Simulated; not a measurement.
# Cd2N2, r2SCAN: a self-consistent calculation at fixed positions

Program: an electronic-structure code (development build), plane waves with its own PAW datasets. The cell is a known structure type with other elements put in, then strained and with its atoms displaced. It was generated, and needn't be a real material.

## Input

Lengths are in Å, energies in eV and positions fractional. Keys for the starting density, mixing and convergence are left out.

```yaml
crystal:
  lattice:
    - [4.15004, 0.00146, 0.03889]
    - [0.00146, 4.128059, 0.031207]
    - [0.031738, 0.025468, 3.424141]
  atoms:
    - { symbol: Cd, position: [0.01907, 0.537479, 0.553398] }
    - { symbol: Cd, position: [0.469028, 0.975766, 0.523993] }
    - { symbol: "N", position: [0.928393, 0.960658, 0.984417] }
    - { symbol: "N", position: [0.496918, 0.44651, 0.973951] }
kpoints:
  mp_grid: { grid: [4, 4, 5], shift: [0.5, 0.5, 0.0] }
magnetization:
  spin_polarized: false
scf:
  occupations: { method: fermi_dirac, width: 0.1045 }
  lower_state_search: "off"
hamiltonian:
  pseudopotentials: { kind: paw }
  xc: r2scan
basis:
  ecutwfc: 500
```

## Result

- Free energy: -17299.9378 eV per cell, -4324.9845 eV per atom (its zero depends on the PAW datasets)
- Energy extrapolated to zero smearing: -17299.8900 eV per cell
- Valence electrons: 50
- k-points at the start of the run: 40
- Spin: not polarised

Electrons near each atom are the smooth valence density's integral over a sphere (radii in Å: Cd 1.40, N 1.02). The spheres may overlap, only waves up to 11 Å⁻¹ are summed, and the values aren't ionic charges.

| Atom | Electrons |
|---|---|
| Cd 1 | 18.66 |
| Cd 2 | 18.62 |
| N 3 | 4.44 |
| N 4 | 4.41 |

Long-wave Fourier components of the smooth valence density, as its integral over the cell times exp(-iG·r), in electrons:

| h k l | d, Å | Re | Im |
|---|---|---|---|
| 1 0 0 | 4.149 | -0.22 | -3.30 |
| 0 1 0 | 4.128 | 0.36 | 5.78 |
| 0 0 1 | 3.423 | -20.7 | 7.93 |
| 1 1 0 | 2.927 | -19.2 | 3.40 |
| 1 -1 0 | 2.926 | -19.9 | -2.45 |
| 1 0 1 | 2.665 | 0.89 | 7.00 |
| 0 1 1 | 2.655 | -1.77 | -7.12 |
| 1 0 -1 | 2.617 | -0.57 | 2.96 |
| 0 1 -1 | 2.616 | 0.51 | -2.53 |
| 1 1 1 | 2.251 | 22.3 | -1.87 |
| 1 -1 1 | 2.227 | 25.2 | -3.10 |
| 1 -1 -1 | 2.221 | 24.1 | 5.77 |
| 1 1 -1 | 2.199 | 23.6 | 6.44 |
| 2 0 0 | 2.075 | 21.8 | 3.11 |

This state isn't known to be the ground state.
